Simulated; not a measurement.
# Rb2CuF6Co, a composed functional: a self-consistent calculation at fixed positions

Program: an electronic-structure code (development build), plane waves with its own PAW datasets. The cell is a crystal's, with a point defect. It was generated, and needn't be a real material.

## Input

Lengths are in Å, energies in eV and positions fractional. Keys for the starting density, mixing and convergence are left out.

```yaml
crystal:
  lattice:
    - [0.131426, 4.389443, 4.50388]
    - [4.458573, 0.190366, 4.444941]
    - [4.420292, 4.292223, 0.228647]
  atoms:
    - { symbol: Rb, position: [0.242194, 0.251613, 0.253374] }
    - { symbol: Rb, position: [0.746911, 0.758013, 0.755954] }
    - { symbol: Cu, position: [0.996118, 0.98915, 0.012349] }
    - { symbol: F, position: [0.795691, 0.203708, 0.206672] }
    - { symbol: F, position: [0.204379, 0.795249, 0.209853] }
    - { symbol: F, position: [0.20751, 0.790182, 0.782084] }
    - { symbol: F, position: [0.786788, 0.210447, 0.804017] }
    - { symbol: F, position: [0.21197, 0.197665, 0.786512] }
    - { symbol: F, position: [0.79799, 0.782198, 0.204838] }
    - { symbol: Co, position: [0.423523, 0.554724, 0.592588] }
kpoints:
  mp_grid: { grid: [4, 4, 4], shift: [0.5, 0.0, 0.5] }
magnetization:
  spin_polarized: false
scf:
  occupations: { method: fermi_dirac }
  lower_state_search: "off"
hamiltonian:
  pseudopotentials: { kind: paw }
  xc: { exchange: r2scan, correlation: pbesol }
total_charge: -1
basis:
  ecutwfc: 500
```

## Result

- Free energy: -23203.0810 eV per cell, -2320.3081 eV per atom (its zero depends on the PAW datasets)
- Energy extrapolated to zero smearing: -23202.9781 eV per cell
- Valence electrons: 97
- k-points at the start of the run: 32
- Spin: not polarised

Electrons near each atom are the smooth valence density's integral over a sphere (radii in Å: Rb 1.40, Cu 1.40, F 0.96, Co 1.39). The spheres may overlap, only waves up to 11 Å⁻¹ are summed, and the values aren't ionic charges.

| Atom | Electrons |
|---|---|
| Rb 1 | 7.50 |
| Rb 2 | 7.49 |
| Cu 3 | 21.21 |
| F 4 | 6.81 |
| F 5 | 6.82 |
| F 6 | 6.83 |
| F 7 | 6.80 |
| F 8 | 6.77 |
| F 9 | 6.80 |
| Co 10 | 16.27 |

Long-wave Fourier components of the smooth valence density, as its integral over the cell times exp(-iG·r), in electrons:

| h k l | d, Å | Re | Im |
|---|---|---|---|
| 1 1 1 | 5.206 | 13.2 | 6.91 |
| 1 0 0 | 5.003 | 14.2 | -6.50 |
| 0 1 0 | 4.906 | 13.3 | 6.31 |
| 0 0 1 | 4.852 | 14.5 | 6.83 |
| 0 1 1 | 4.371 | 27.5 | -11.3 |
| 1 1 0 | 4.350 | 33.2 | 3.32 |
| 1 0 1 | 4.238 | 33.4 | -1.93 |
| 1 2 1 | 3.143 | 24.3 | -10.9 |
| 2 1 1 | 3.141 | 28.3 | 1.29 |
| 1 1 2 | 3.073 | 21.5 | -11.5 |
| 1 0 -1 | 3.027 | 20.7 | 14.9 |
| 1 -1 0 | 3.013 | 23.4 | 8.06 |
| 0 1 -1 | 2.940 | 26.5 | 4.25 |
| 2 2 1 | 2.702 | 0.51 | 4.45 |

This state isn't known to be the ground state.
